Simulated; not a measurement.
# Zn2P2Ca, a composed functional: a self-consistent calculation at fixed positions

Program: an electronic-structure code (development build), plane waves with its own PAW datasets. The cell is a known structure type with other elements put in, at an estimated volume. It was generated, and needn't be a real material.

## Input

Lengths are in Å, energies in eV and positions fractional. Keys for the starting density, mixing and convergence are left out.

```yaml
crystal:
  lattice:
    - [2.04017, 3.533676, 0.0]
    - [-2.04017, 3.533676, 0.0]
    - [0.0, 0.0, 6.819781]
  atoms:
    - { symbol: Zn, position: [0.3333, 0.3334, 0.634] }
    - { symbol: Zn, position: [0.6667, 0.6666, 0.366] }
    - { symbol: P, position: [0.3333, 0.3334, 0.2589] }
    - { symbol: P, position: [0.6667, 0.6666, 0.7411] }
    - { symbol: Ca, position: [0.0, 0.0, 0.0] }
kpoints:
  mp_grid: { grid: [5, 5, 3], shift: [0.0, 0.0, 0.0] }
magnetization:
  spin_polarized: false
scf:
  occupations: { method: fermi_dirac }
  lower_state_search: "off"
hamiltonian:
  pseudopotentials: { kind: paw }
  xc: { exchange: pbe, correlation: none }
basis:
  ecutwfc: 420
```

## Result

- Free energy: -9836.3646 eV per cell, -1967.2729 eV per atom (its zero depends on the PAW datasets)
- Energy extrapolated to zero smearing: -9836.3640 eV per cell
- Valence electrons: 44
- k-points at the start of the run: 24
- Spin: not polarised

Electrons near each atom are the smooth valence density's integral over a sphere (radii in Å: Zn 1.40, P 1.39, Ca 1.40). The spheres may overlap, only waves up to 11 Å⁻¹ are summed, and the values aren't ionic charges.

| Atom | Electrons |
|---|---|
| Zn 1 | 11.33 |
| Zn 2 | 11.33 |
| P 3 | 4.67 |
| P 4 | 4.67 |
| Ca 5 | 8.47 |

Long-wave Fourier components of the smooth valence density, as its integral over the cell times exp(-iG·r), in electrons:

| h k l | d, Å | Re | Im |
|---|---|---|---|
| 0 0 1 | 6.820 | -6.52 | 0.00 |
| 0 1 0 | 3.534 | -5.32 | 0.00 |
| 1 0 0 | 3.534 | -5.31 | 0.00 |
| 1 1 0 | 3.534 | -5.31 | 0.00 |
| 0 0 2 | 3.410 | -0.56 | 0.00 |
| 0 1 1 | 3.138 | 19.3 | 0.00 |
| 0 1 -1 | 3.138 | 4.03 | 0.00 |
| 1 0 1 | 3.138 | 19.3 | 0.00 |
| 1 0 -1 | 3.138 | 4.02 | 0.00 |
| 1 1 1 | 3.138 | 4.02 | 0.00 |
| 1 1 -1 | 3.138 | 19.3 | 0.00 |
| 0 1 2 | 2.454 | -6.12 | 0.00 |
| 0 1 -2 | 2.454 | 19.2 | 0.00 |
| 1 0 2 | 2.454 | -6.13 | 0.00 |

This state isn't known to be the ground state.
